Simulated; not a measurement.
# Ce8Zn16Mg8, PBE: a self-consistent calculation at fixed positions

Program: an electronic-structure code (development build), plane waves with its own PAW datasets. The cell is a slab in vacuum. It was generated, and needn't be a real material.

## Input

Lengths are in Å, energies in eV and positions fractional. Keys for the starting density, mixing and convergence are left out.

```yaml
crystal:
  lattice:
    - [5.001398, 0.0, 0.0]
    - [0.115446, -4.917174, 0.0]
    - [0.0, 0.0, 36.552593]
  atoms:
    - { symbol: Ce, position: [0.367191, 0.633113, 0.073646] }
    - { symbol: Ce, position: [0.852961, 0.120157, 0.167871] }
    - { symbol: Ce, position: [0.320415, 0.653137, 0.261609] }
    - { symbol: Ce, position: [0.882465, 0.169904, 0.358635] }
    - { symbol: Ce, position: [0.335313, 0.633902, 0.453125] }
    - { symbol: Ce, position: [0.812945, 0.15717, 0.543932] }
    - { symbol: Ce, position: [0.309688, 0.74238, 0.638249] }
    - { symbol: Ce, position: [0.826998, 0.188332, 0.737047] }
    - { symbol: Zn, position: [0.368892, 0.132309, 0.023069] }
    - { symbol: Zn, position: [0.853892, 0.605026, 0.119531] }
    - { symbol: Zn, position: [0.373287, 0.145961, 0.212082] }
    - { symbol: Zn, position: [0.851793, 0.63139, 0.308176] }
    - { symbol: Zn, position: [0.316663, 0.13904, 0.403307] }
    - { symbol: Zn, position: [0.829939, 0.65431, 0.501744] }
    - { symbol: Zn, position: [0.330096, 0.157477, 0.596832] }
    - { symbol: Zn, position: [0.831128, 0.681124, 0.693228] }
    - { symbol: Zn, position: [0.866329, 0.634557, 0.027977] }
    - { symbol: Zn, position: [0.388291, 0.135592, 0.12306] }
    - { symbol: Zn, position: [0.836486, 0.645765, 0.212887] }
    - { symbol: Zn, position: [0.34671, 0.12717, 0.310634] }
    - { symbol: Zn, position: [0.822658, 0.621707, 0.407341] }
    - { symbol: Zn, position: [0.335601, 0.17216, 0.503645] }
    - { symbol: Zn, position: [0.829136, 0.643937, 0.590915] }
    - { symbol: Zn, position: [0.289329, 0.177191, 0.685994] }
    - { symbol: Mg, position: [0.862131, 0.120047, 0.067211] }
    - { symbol: Mg, position: [0.367286, 0.615308, 0.166081] }
    - { symbol: Mg, position: [0.857277, 0.130576, 0.261396] }
    - { symbol: Mg, position: [0.330989, 0.650535, 0.356579] }
    - { symbol: Mg, position: [0.834194, 0.141044, 0.45444] }
    - { symbol: Mg, position: [0.292741, 0.689998, 0.547526] }
    - { symbol: Mg, position: [0.835873, 0.155689, 0.641849] }
    - { symbol: Mg, position: [0.279835, 0.656496, 0.736885] }
kpoints:
  mp_grid: { grid: [4, 4, 1], shift: [0.5, 0.0, 0.0] }
magnetization:
  spin_polarized: false
scf:
  occupations: { method: fermi_dirac }
  lower_state_search: "off"
hamiltonian:
  pseudopotentials: { kind: paw }
  xc: pbe
basis:
  ecutwfc: 420
```

## Result

- Free energy: -121103.6043 eV per cell, -3784.4876 eV per atom (its zero depends on the PAW datasets)
- Energy extrapolated to zero smearing: -121102.6466 eV per cell
- Valence electrons: 368
- k-points at the start of the run: 8
- Spin: not polarised

Electrons near each atom are the smooth valence density's integral over a sphere (radii in Å: Ce 1.40, Zn 1.40, Mg 1.40). The spheres may overlap, only waves up to 11 Å⁻¹ are summed, and the values aren't ionic charges.

| Atom | Electrons |
|---|---|
| Ce 1 | 9.38 |
| Ce 2 | 9.39 |
| Ce 3 | 9.37 |
| Ce 4 | 9.40 |
| Ce 5 | 9.35 |
| Ce 6 | 9.41 |
| Ce 7 | 9.47 |
| Ce 8 | 9.30 |
| Zn 9 | 10.96 |
| Zn 10 | 11.22 |
| Zn 11 | 11.24 |
| Zn 12 | 11.21 |
| Zn 13 | 11.25 |
| Zn 14 | 11.28 |
| Zn 15 | 11.33 |
| Zn 16 | 11.24 |
| Zn 17 | 11.02 |
| Zn 18 | 11.25 |
| Zn 19 | 11.25 |
| Zn 20 | 11.22 |
| Zn 21 | 11.23 |
| Zn 22 | 11.30 |
| Zn 23 | 11.23 |
| Zn 24 | 11.26 |
| Mg 25 | 8.87 |
| Mg 26 | 8.93 |
| Mg 27 | 8.90 |
| Mg 28 | 8.92 |
| Mg 29 | 8.92 |
| Mg 30 | 8.96 |
| Mg 31 | 8.93 |
| Mg 32 | 8.87 |

Long-wave Fourier components of the smooth valence density, as its integral over the cell times exp(-iG·r), in electrons:

| h k l | d, Å | Re | Im |
|---|---|---|---|
| 0 0 1 | 36.553 | -77.0 | -72.1 |
| 0 0 2 | 18.276 | -2.94 | -78.5 |
| 0 0 3 | 12.184 | 22.2 | -28.3 |
| 0 0 4 | 9.138 | 5.70 | -1.40 |
| 0 0 5 | 7.311 | -12.9 | -7.64 |
| 0 0 6 | 6.092 | -0.03 | -28.7 |
| 0 0 7 | 5.222 | 12.1 | -16.9 |
| 1 0 0 | 5.000 | 6.72 | -2.01 |
| 1 0 1 | 4.954 | -3.29 | 10.3 |
| 1 0 -1 | 4.954 | -9.32 | -1.10 |
| 0 1 0 | 4.917 | 1.02 | -1.06 |
| 0 1 1 | 4.873 | -2.99 | 3.16 |
| 0 1 -1 | 4.873 | -0.60 | -3.20 |
| 1 0 2 | 4.823 | -0.94 | 5.44 |

This state isn't known to be the ground state.
